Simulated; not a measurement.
# Cd8S8H, r2SCAN: a self-consistent calculation at fixed positions

Program: an electronic-structure code (development build), plane waves with its own PAW datasets. The cell is a crystal's, with a point defect. It was generated, and needn't be a real material.

## Input

Lengths are in Å, energies in eV and positions fractional. Keys for the starting density, mixing and convergence are left out.

```yaml
crystal:
  lattice:
    - [-3.081342, 2.802987, -6.043534]
    - [-6.097237, 3.147381, 3.161241]
    - [5.815504, 5.573796, 0.1575]
  atoms:
    - { symbol: Cd, position: [0.974729, 0.00763, 0.990199] }
    - { symbol: Cd, position: [0.003865, 0.986943, 0.478629] }
    - { symbol: Cd, position: [0.49167, 0.989509, 0.752978] }
    - { symbol: Cd, position: [0.500175, 0.991614, 0.233056] }
    - { symbol: Cd, position: [0.248997, 0.495734, 0.114726] }
    - { symbol: Cd, position: [0.24279, 0.472513, 0.612327] }
    - { symbol: Cd, position: [0.741725, 0.495311, 0.384772] }
    - { symbol: Cd, position: [0.7337, 0.507306, 0.860986] }
    - { symbol: S, position: [0.790363, 0.104602, 0.266591] }
    - { symbol: S, position: [0.824147, 0.157764, 0.796006] }
    - { symbol: S, position: [0.302316, 0.117504, 0.011199] }
    - { symbol: S, position: [0.316618, 0.112187, 0.532625] }
    - { symbol: S, position: [0.027249, 0.624947, 0.420524] }
    - { symbol: S, position: [0.084117, 0.609534, 0.897948] }
    - { symbol: S, position: [0.576177, 0.628148, 0.654295] }
    - { symbol: S, position: [0.571888, 0.628104, 0.163507] }
    - { symbol: H, position: [0.396145, 0.779719, 0.443985] }
kpoints:
  mp_grid: { grid: [3, 3, 3], shift: [0.0, 0.5, 0.0] }
magnetization:
  spin_polarized: false
scf:
  occupations: { method: fermi_dirac, width: 0.0535 }
  lower_state_search: "off"
hamiltonian:
  pseudopotentials: { kind: paw }
  xc: r2scan
basis:
  ecutwfc: 500
```

## Result

- Free energy: -73415.9279 eV per cell, -4318.5840 eV per atom (its zero depends on the PAW datasets)
- Energy extrapolated to zero smearing: -73415.9058 eV per cell
- Valence electrons: 209
- k-points at the start of the run: 14
- Spin: not polarised

Electrons near each atom are the smooth valence density's integral over a sphere (radii in Å: Cd 1.40, S 1.32, H 0.66). The spheres may overlap, only waves up to 11 Å⁻¹ are summed, and the values aren't ionic charges.

| Atom | Electrons |
|---|---|
| Cd 1 | 18.74 |
| Cd 2 | 18.63 |
| Cd 3 | 18.71 |
| Cd 4 | 18.74 |
| Cd 5 | 18.66 |
| Cd 6 | 18.67 |
| Cd 7 | 18.80 |
| Cd 8 | 18.80 |
| S 9 | 5.39 |
| S 10 | 5.37 |
| S 11 | 5.35 |
| S 12 | 5.34 |
| S 13 | 5.35 |
| S 14 | 5.36 |
| S 15 | 5.44 |
| S 16 | 5.32 |
| H 17 | 0.49 |

Long-wave Fourier components of the smooth valence density, as its integral over the cell times exp(-iG·r), in electrons:

| h k l | d, Å | Re | Im |
|---|---|---|---|
| 0 0 1 | 7.719 | -0.14 | 1.19 |
| 1 0 0 | 7.253 | -2.62 | 2.04 |
| 0 1 0 | 7.164 | 0.16 | 0.48 |
| 0 1 -1 | 6.191 | 2.26 | 2.09 |
| 1 1 0 | 5.508 | -3.08 | -2.76 |
| 1 0 -1 | 5.317 | -3.02 | 1.38 |
| 1 0 1 | 5.255 | -1.72 | 0.59 |
| 1 1 -1 | 5.054 | -3.21 | 6.51 |
| 1 -1 0 | 4.765 | 3.56 | 2.70 |
| 0 1 1 | 4.640 | 6.37 | -5.40 |
| 1 -1 1 | 4.426 | 0.37 | 9.16 |
| 1 1 1 | 4.071 | 5.61 | 0.21 |
| 0 1 -2 | 3.885 | -0.59 | -4.49 |
| 0 0 2 | 3.860 | 4.23 | 4.53 |

This state isn't known to be the ground state.
